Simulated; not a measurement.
# Sn4Ga2Nb10, a composed functional: a self-consistent calculation at fixed positions

Program: an electronic-structure code (development build), plane waves with its own PAW datasets. The cell matches entry 2020043 of the Crystallography Open Database, at 1.046 times its volume per atom.

## Input

Lengths are in Å, energies in eV and positions fractional. Keys for the starting density, mixing and convergence are left out.

```yaml
crystal:
  lattice:
    - [0.0, 0.0, 5.255082]
    - [5.372832, -5.372832, 2.627541]
    - [5.372832, 5.372832, -2.627541]
  atoms:
    - { symbol: Sn, position: [0.668, 0.5, 0.836] }
    - { symbol: Sn, position: [0.168, 0.164, 0.5] }
    - { symbol: Sn, position: [0.332, 0.5, 0.164] }
    - { symbol: Sn, position: [0.832, 0.836, 0.5] }
    - { symbol: Ga, position: [0.25, 0.0, 0.0] }
    - { symbol: Ga, position: [0.75, 0.0, 0.0] }
    - { symbol: Nb, position: [0.75, 0.5, 0.5] }
    - { symbol: Nb, position: [0.25, 0.5, 0.5] }
    - { symbol: Nb, position: [0.2204, 0.852, 0.2928] }
    - { symbol: Nb, position: [0.0724, 0.7072, 0.852] }
    - { symbol: Nb, position: [0.7796, 0.148, 0.7072] }
    - { symbol: Nb, position: [0.9276, 0.2928, 0.148] }
    - { symbol: Nb, position: [0.2796, 0.2928, 0.852] }
    - { symbol: Nb, position: [0.4276, 0.852, 0.7072] }
    - { symbol: Nb, position: [0.7204, 0.7072, 0.148] }
    - { symbol: Nb, position: [0.5724, 0.148, 0.2928] }
kpoints:
  mp_grid: { grid: [4, 3, 3], shift: [0.0, 0.5, 0.5] }
magnetization:
  spin_polarized: false
scf:
  occupations: { method: gaussian, width: 0.1149 }
  lower_state_search: "off"
hamiltonian:
  pseudopotentials: { kind: paw }
  xc: { exchange: r2scan, correlation: pbe }
basis:
  ecutwfc: 500
```

## Result

- Free energy: -77367.7357 eV per cell, -4835.4835 eV per atom (its zero depends on the PAW datasets)
- Energy extrapolated to zero smearing: -77367.7057 eV per cell
- Valence electrons: 212
- k-points at the start of the run: 14
- Spin: not polarised

Electrons near each atom are the smooth valence density's integral over a sphere (radii in Å: Sn 1.40, Ga 1.40, Nb 1.40). The spheres may overlap, only waves up to 11 Å⁻¹ are summed, and the values aren't ionic charges.

| Atom | Electrons |
|---|---|
| Sn 1 | 12.59 |
| Sn 2 | 12.59 |
| Sn 3 | 12.59 |
| Sn 4 | 12.59 |
| Ga 5 | 12.42 |
| Ga 6 | 12.42 |
| Nb 7 | 11.40 |
| Nb 8 | 11.40 |
| Nb 9 | 11.18 |
| Nb 10 | 11.18 |
| Nb 11 | 11.18 |
| Nb 12 | 11.18 |
| Nb 13 | 11.18 |
| Nb 14 | 11.18 |
| Nb 15 | 11.18 |
| Nb 16 | 11.18 |

Long-wave Fourier components of the smooth valence density, as its integral over the cell times exp(-iG·r), in electrons:

| h k l | d, Å | Re | Im |
|---|---|---|---|
| 0 0 1 | 7.598 | 4.20 | 0.00 |
| 0 1 0 | 7.598 | 4.20 | 0.00 |
| 0 1 1 | 5.373 | 6.79 | 0.00 |
| 0 1 -1 | 5.373 | 6.79 | 0.00 |
| 0 0 2 | 3.799 | 8.82 | 0.00 |
| 0 2 0 | 3.799 | 8.82 | 0.00 |
| 1 0 -2 | 3.546 | 8.11 | 0.00 |
| 1 0 1 | 3.546 | -8.11 | 0.00 |
| 1 1 1 | 3.546 | 8.11 | 0.00 |
| 1 1 -2 | 3.546 | -8.11 | 0.00 |
| 1 2 0 | 3.546 | -8.11 | 0.00 |
| 1 2 -1 | 3.546 | 8.11 | 0.00 |
| 1 -1 0 | 3.546 | 8.11 | 0.00 |
| 1 -1 -1 | 3.546 | -8.11 | 0.00 |

This state isn't known to be the ground state.
